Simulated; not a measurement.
# Sc2Co4, r2SCAN: a self-consistent calculation at fixed positions

Program: an electronic-structure code (development build), plane waves with its own PAW datasets. The cell is a known structure type with other elements put in, then strained and with its atoms displaced. It was generated, and needn't be a real material.

## Input

Lengths are in Å, energies in eV and positions fractional. Keys for the starting density, mixing and convergence are left out.

```yaml
crystal:
  lattice:
    - [0.02822, 3.518922, 3.533685]
    - [3.495158, 0.016688, 3.545217]
    - [3.511373, 3.546669, 0.000473]
  atoms:
    - { symbol: Sc, position: [0.953649, 0.003951, 0.017653] }
    - { symbol: Sc, position: [0.311131, 0.20102, 0.284053] }
    - { symbol: Co, position: [0.600662, 0.627993, 0.609625] }
    - { symbol: Co, position: [0.13661, 0.658054, 0.657879] }
    - { symbol: Co, position: [0.597193, 0.613007, 0.129305] }
    - { symbol: Co, position: [0.644337, 0.104517, 0.63858] }
kpoints:
  mp_grid: { grid: [5, 5, 5], shift: [0.0, 0.0, 0.5] }
magnetization:
  spin_polarized: false
scf:
  occupations: { method: cold, width: 0.0128 }
  lower_state_search: "off"
hamiltonian:
  pseudopotentials: { kind: paw }
  xc: r2scan
basis:
  ecutwfc: 500
```

## Result

- Free energy: -24806.5563 eV per cell, -4134.4260 eV per atom (its zero depends on the PAW datasets)
- Energy extrapolated to zero smearing: -24806.5562 eV per cell
- Valence electrons: 90
- k-points at the start of the run: 63
- Spin: not polarised

Electrons near each atom are the smooth valence density's integral over a sphere (radii in Å: Sc 1.40, Co 1.39). The spheres may overlap, only waves up to 11 Å⁻¹ are summed, and the values aren't ionic charges.

| Atom | Electrons |
|---|---|
| Sc 1 | 9.60 |
| Sc 2 | 9.71 |
| Co 3 | 17.01 |
| Co 4 | 16.96 |
| Co 5 | 16.83 |
| Co 6 | 16.85 |

Long-wave Fourier components of the smooth valence density, as its integral over the cell times exp(-iG·r), in electrons:

| h k l | d, Å | Re | Im |
|---|---|---|---|
| 1 1 1 | 4.079 | -14.7 | -4.71 |
| 0 0 1 | 4.078 | -12.2 | 13.1 |
| 0 1 0 | 4.053 | -7.02 | 15.3 |
| 1 0 0 | 4.035 | -18.2 | 12.1 |
| 1 1 0 | 3.539 | 8.66 | 2.46 |
| 1 0 1 | 3.524 | 3.46 | 5.37 |
| 0 1 1 | 3.489 | -5.72 | -0.47 |
| 0 1 -1 | 2.501 | 10.0 | -1.84 |
| 1 1 2 | 2.495 | 7.91 | -17.3 |
| 2 1 1 | 2.493 | 10.2 | 2.91 |
| 1 2 1 | 2.489 | 7.55 | -6.07 |
| 1 0 -1 | 2.480 | 10.2 | -2.39 |
| 1 -1 0 | 2.464 | 9.11 | 2.59 |
| 2 2 1 | 2.133 | 8.89 | -21.0 |

This state isn't known to be the ground state.
